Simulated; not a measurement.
# Ca2Ir2Al6, r2SCAN +U: a self-consistent calculation at fixed positions

Program: an electronic-structure code (development build), plane waves with its own PAW datasets. The cell is a known structure type with other elements put in, at an estimated volume. It was generated, and needn't be a real material.

## Input

Lengths are in Å, energies in eV and positions fractional. Keys for the starting density, mixing and convergence are left out.

```yaml
crystal:
  lattice:
    - [3.39507219, 0.0, 0.0]
    - [1.6975361, -5.34837763, 0.0]
    - [0.0, 0.0, -7.90105031]
  atoms:
    - { symbol: Ca, position: [0.25019, 0.49962, 0.75] }
    - { symbol: Ca, position: [0.74981, 0.50038, 0.25] }
    - { symbol: Ir, position: [0.0, 0.0, 0.0] }
    - { symbol: Ir, position: [0.0, 0.0, 0.5] }
    - { symbol: Al, position: [0.92539, 0.14922, 0.75] }
    - { symbol: Al, position: [0.07461, 0.85078, 0.25] }
    - { symbol: Al, position: [0.62679, 0.74642, 0.94954] }
    - { symbol: Al, position: [0.37321, 0.25358, 0.44954] }
    - { symbol: Al, position: [0.37321, 0.25358, 0.05046] }
    - { symbol: Al, position: [0.62679, 0.74642, 0.55046] }
kpoints:
  mp_grid: { grid: [6, 4, 3], shift: [0.5, 0.5, 0.0] }
magnetization:
  spin_polarized: false
scf:
  occupations: { method: fermi_dirac, width: 0.0836 }
  lower_state_search: "off"
hamiltonian:
  pseudopotentials: { kind: paw }
  xc: r2scan
  hubbard: { projectors: atomic, sites: [{ species: Ir, l: d, u_eff: 3.86 }] }
basis:
  ecutwfc: 500
```

## Result

- Free energy: -30771.0967 eV per cell, -3077.1097 eV per atom (its zero depends on the PAW datasets)
- Energy extrapolated to zero smearing: -30771.0538 eV per cell
- Valence electrons: 72
- k-points at the start of the run: 24
- Spin: not polarised

Electrons near each atom are the smooth valence density's integral over a sphere (radii in Å: Ca 1.40, Ir 1.40, Al 1.40). The spheres may overlap, only waves up to 11 Å⁻¹ are summed, and the values aren't ionic charges.

| Atom | Electrons |
|---|---|
| Ca 1 | 9.15 |
| Ca 2 | 9.15 |
| Ir 3 | 17.26 |
| Ir 4 | 17.26 |
| Al 5 | 3.33 |
| Al 6 | 3.33 |
| Al 7 | 3.01 |
| Al 8 | 3.01 |
| Al 9 | 3.01 |
| Al 10 | 3.01 |

Eigenvalues of the Hubbard occupation matrices (for one spin):

- Ir 3 5d: 0.93 0.93 0.95 0.97 0.98
- Ir 4 5d: 0.93 0.93 0.95 0.97 0.98

Long-wave Fourier components of the smooth valence density, as its integral over the cell times exp(-iG·r), in electrons:

| h k l | d, Å | Re | Im |
|---|---|---|---|
| 0 1 0 | 5.348 | 14.5 | 0.00 |
| 0 1 1 | 4.429 | 0.41 | 0.00 |
| 0 1 -1 | 4.429 | -0.41 | 0.00 |
| 0 0 2 | 3.950 | 12.6 | 0.00 |
| 1 0 0 | 3.236 | 21.2 | 0.00 |
| 1 1 0 | 3.236 | 21.2 | 0.00 |
| 0 1 2 | 3.178 | 32.6 | 0.00 |
| 0 1 -2 | 3.178 | 32.6 | 0.00 |
| 1 0 1 | 2.995 | 10.2 | 0.00 |
| 1 0 -1 | 2.995 | -10.2 | 0.00 |
| 1 1 1 | 2.995 | -10.2 | 0.00 |
| 1 1 -1 | 2.995 | 10.2 | 0.00 |
| 0 2 0 | 2.674 | 27.0 | 0.00 |
| 0 2 1 | 2.533 | 0.43 | 0.00 |

This state isn't known to be the ground state.
